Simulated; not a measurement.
# Hg4F8, LDA: a self-consistent calculation at fixed positions

Program: an electronic-structure code (development build), plane waves with its own PAW datasets. The cell is a slab in vacuum. It was generated, and needn't be a real material.

## Input

Lengths are in Å, energies in eV and positions fractional. Keys for the starting density, mixing and convergence are left out.

```yaml
crystal:
  lattice:
    - [3.872178, 0.0, 0.0]
    - [2.003894, -3.388397, 0.0]
    - [0.0, 0.0, 29.90686001]
  atoms:
    - { symbol: Hg, position: [0.032155, 0.061495, 0.30050706] }
    - { symbol: Hg, position: [0.393204, 0.337021, 0.40636649] }
    - { symbol: Hg, position: [0.697451, 0.662511, 0.51471322] }
    - { symbol: Hg, position: [0.022188, 0.974075, 0.61819694] }
    - { symbol: F, position: [0.391947, 0.359701, 0.32812755] }
    - { symbol: F, position: [0.699923, 0.684595, 0.43350524] }
    - { symbol: F, position: [0.051206, 0.981193, 0.54036273] }
    - { symbol: F, position: [0.393381, 0.292505, 0.64511328] }
    - { symbol: F, position: [0.048246, 0.019675, 0.37939435] }
    - { symbol: F, position: [0.398916, 0.321608, 0.48807979] }
    - { symbol: F, position: [0.709391, 0.630787, 0.59466537] }
    - { symbol: F, position: [0.051148, 0.951852, 0.69949294] }
kpoints:
  mp_grid: { grid: [5, 5, 1], shift: [0.0, 0.0, 0.0] }
magnetization:
  spin_polarized: false
scf:
  occupations: { method: fermi_dirac }
hamiltonian:
  pseudopotentials: { kind: paw }
  xc: lda
basis:
  ecutwfc: 420
efield:
  axis: 3
  dipole_correction: true
```

## Result

- Free energy: -60429.6063 eV per cell, -5035.8005 eV per atom (its zero depends on the PAW datasets)
- Energy extrapolated to zero smearing: -60429.4534 eV per cell
- Valence electrons: 136
- k-points at the start of the run: 13
- Spin: not polarised

Electrons near each atom are the smooth valence density's integral over a sphere (radii in Å: Hg 1.40, F 0.96). The spheres may overlap, only waves up to 11 Å⁻¹ are summed, and the values aren't ionic charges.

| Atom | Electrons |
|---|---|
| Hg 1 | 18.37 |
| Hg 2 | 18.33 |
| Hg 3 | 18.34 |
| Hg 4 | 18.31 |
| F 5 | 6.61 |
| F 6 | 6.62 |
| F 7 | 6.63 |
| F 8 | 6.54 |
| F 9 | 6.63 |
| F 10 | 6.62 |
| F 11 | 6.62 |
| F 12 | 6.35 |

Long-wave Fourier components of the smooth valence density, as its integral over the cell times exp(-iG·r), in electrons:

| h k l | d, Å | Re | Im |
|---|---|---|---|
| 0 0 1 | 29.907 | -97.9 | -11.1 |
| 0 0 2 | 14.953 | 21.9 | 4.87 |
| 0 0 3 | 9.969 | 23.3 | 10.0 |
| 0 0 4 | 7.477 | -17.0 | -11.7 |
| 0 0 5 | 5.981 | -4.21 | -3.07 |
| 0 0 6 | 4.984 | 6.73 | 13.0 |
| 0 0 7 | 4.272 | 0.20 | -0.98 |
| 0 0 8 | 3.738 | 8.91 | -23.6 |
| 1 1 0 | 3.391 | 20.4 | 0.12 |
| 0 1 0 | 3.388 | 14.8 | -6.98 |
| 1 1 1 | 3.369 | -3.31 | 0.10 |
| 1 1 -1 | 3.369 | -7.88 | 0.20 |
| 0 1 1 | 3.367 | -17.9 | 3.63 |
| 0 1 -1 | 3.367 | 14.5 | -4.10 |

This state isn't known to be the ground state.
